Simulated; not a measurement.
# PrSi2Au2B, r2SCAN +U: a self-consistent calculation at fixed positions

Program: an electronic-structure code (development build), plane waves with its own PAW datasets. The cell is a crystal's, with a point defect. It was generated, and needn't be a real material.

## Input

Lengths are in Å, energies in eV and positions fractional. Keys for the starting density, mixing and convergence are left out.

```yaml
crystal:
  lattice:
    - [0.001459, 4.407886, 0.005339]
    - [4.407609, 0.001459, 0.001159]
    - [2.203161, 2.19835, -5.216097]
  atoms:
    - { symbol: Pr, position: [0.011079, 0.002329, 0.006187] }
    - { symbol: Si, position: [0.390654, 0.388455, 0.227539] }
    - { symbol: Si, position: [0.622321, 0.597991, 0.78623] }
    - { symbol: Au, position: [0.756068, 0.250436, 0.497743] }
    - { symbol: Au, position: [0.233744, 0.749382, 0.498511] }
    - { symbol: B, position: [0.701677, 0.780047, 0.487529] }
kpoints:
  mp_grid: { grid: [5, 5, 4], shift: [0.0, 0.0, 0.5] }
magnetization:
  spin_polarized: false
scf:
  occupations: { method: fermi_dirac }
hamiltonian:
  pseudopotentials: { kind: paw }
  xc: r2scan
  hubbard:
    projectors: all-electron-ortho-atomic
    sites: [{ species: Pr, l: f, u: 7.73, j: 0.42 }]
basis:
  ecutwfc: 500
```

## Result

- Free energy: -34705.6251 eV per cell, -5784.2708 eV per atom (its zero depends on the PAW datasets)
- Energy extrapolated to zero smearing: -34705.6010 eV per cell
- Valence electrons: 62
- k-points at the start of the run: 50
- Spin: not polarised

Electrons near each atom are the smooth valence density's integral over a sphere (radii in Å: Pr 1.40, Si 1.40, Au 1.40, B 1.15). The spheres may overlap, only waves up to 11 Å⁻¹ are summed, and the values aren't ionic charges.

| Atom | Electrons |
|---|---|
| Pr 1 | 10.39 |
| Si 2 | 3.49 |
| Si 3 | 4.25 |
| Au 4 | 18.15 |
| Au 5 | 18.19 |
| B 6 | 3.70 |

Eigenvalues of the Hubbard occupation matrices (for one spin):

- Pr 1 4f: 0.00 0.00 0.01 0.01 0.01 0.02 0.99

Long-wave Fourier components of the smooth valence density, as its integral over the cell times exp(-iG·r), in electrons:

| h k l | d, Å | Re | Im |
|---|---|---|---|
| 0 0 1 | 5.219 | -23.9 | -1.02 |
| 1 0 0 | 4.064 | 6.22 | 1.65 |
| 0 1 0 | 4.061 | 4.95 | 1.81 |
| 0 1 1 | 4.060 | 4.62 | -2.52 |
| 1 0 1 | 4.057 | 3.45 | -2.62 |
| 1 1 1 | 3.118 | -14.4 | -1.58 |
| 1 -1 0 | 3.116 | -14.5 | -0.50 |
| 1 0 -1 | 2.734 | 4.32 | -1.37 |
| 0 1 -1 | 2.732 | 5.24 | -1.03 |
| 0 1 2 | 2.730 | 5.63 | 0.76 |
| 1 0 2 | 2.728 | 6.19 | 0.42 |
| 1 1 0 | 2.679 | 24.6 | 0.10 |
| 1 -1 -1 | 2.677 | 24.6 | -0.24 |
| 1 1 2 | 2.674 | 24.5 | 0.11 |

This state isn't known to be the ground state.
